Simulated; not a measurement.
# Ni5C2, r2SCAN: a self-consistent calculation at fixed positions

Program: an electronic-structure code (development build), plane waves with its own PAW datasets. The cell is a crystal's, with a point defect. It was generated, and needn't be a real material.

## Input

Lengths are in Å, energies in eV and positions fractional. Keys for the starting density, mixing and convergence are left out.

```yaml
crystal:
  lattice:
    - [4.472858, 0.05117, 0.030173]
    - [-2.192114, 3.890883, -0.032438]
    - [-2.193117, 1.260952, 4.145318]
  atoms:
    - { symbol: Ni, position: [0.262893, 0.067434, 0.76365] }
    - { symbol: Ni, position: [0.920576, 0.427249, 0.757711] }
    - { symbol: Ni, position: [0.432415, 0.295885, 0.245261] }
    - { symbol: Ni, position: [0.751911, 0.941725, 0.224534] }
    - { symbol: Ni, position: [0.094096, 0.591715, 0.257449] }
    - { symbol: C, position: [0.986645, 0.008934, 0.998666] }
    - { symbol: C, position: [0.493267, 0.518242, 0.48868] }
kpoints:
  mp_grid: { grid: [5, 5, 4], shift: [0.5, 0.5, 0.5] }
magnetization:
  spin_polarized: false
scf:
  occupations: { method: cold, width: 0.0303 }
  lower_state_search: "off"
hamiltonian:
  pseudopotentials: { kind: paw }
  xc: r2scan
basis:
  ecutwfc: 500
```

## Result

- Free energy: -29727.0998 eV per cell, -4246.7285 eV per atom (its zero depends on the PAW datasets)
- Energy extrapolated to zero smearing: -29727.0997 eV per cell
- Valence electrons: 98
- k-points at the start of the run: 50
- Spin: not polarised

Electrons near each atom are the smooth valence density's integral over a sphere (radii in Å: Ni 1.38, C 1.06). The spheres may overlap, only waves up to 11 Å⁻¹ are summed, and the values aren't ionic charges.

| Atom | Electrons |
|---|---|
| Ni 1 | 18.17 |
| Ni 2 | 18.38 |
| Ni 3 | 18.45 |
| Ni 4 | 18.63 |
| Ni 5 | 18.55 |
| C 6 | 4.30 |
| C 7 | 4.30 |

Long-wave Fourier components of the smooth valence density, as its integral over the cell times exp(-iG·r), in electrons:

| h k l | d, Å | Re | Im |
|---|---|---|---|
| 0 0 1 | 4.166 | 4.27 | -15.4 |
| 1 0 0 | 3.750 | 10.8 | -7.12 |
| 0 1 0 | 3.746 | -2.61 | -13.4 |
| 1 -1 -1 | 3.659 | -15.5 | 10.8 |
| 1 0 -1 | 3.311 | -2.87 | -10.6 |
| 0 1 1 | 3.304 | 19.3 | 2.05 |
| 1 -1 0 | 3.299 | -4.04 | -10.5 |
| 0 1 -1 | 2.453 | -3.49 | -3.69 |
| 1 0 1 | 2.453 | 9.58 | 12.3 |
| 1 -1 -2 | 2.406 | 6.14 | 13.6 |
| 1 1 0 | 2.277 | -19.1 | 13.3 |
| 2 -1 -1 | 2.236 | -24.5 | -8.86 |
| 1 -2 -1 | 2.232 | -31.6 | 6.05 |
| 1 -1 1 | 2.111 | 13.8 | -7.13 |

This state isn't known to be the ground state.
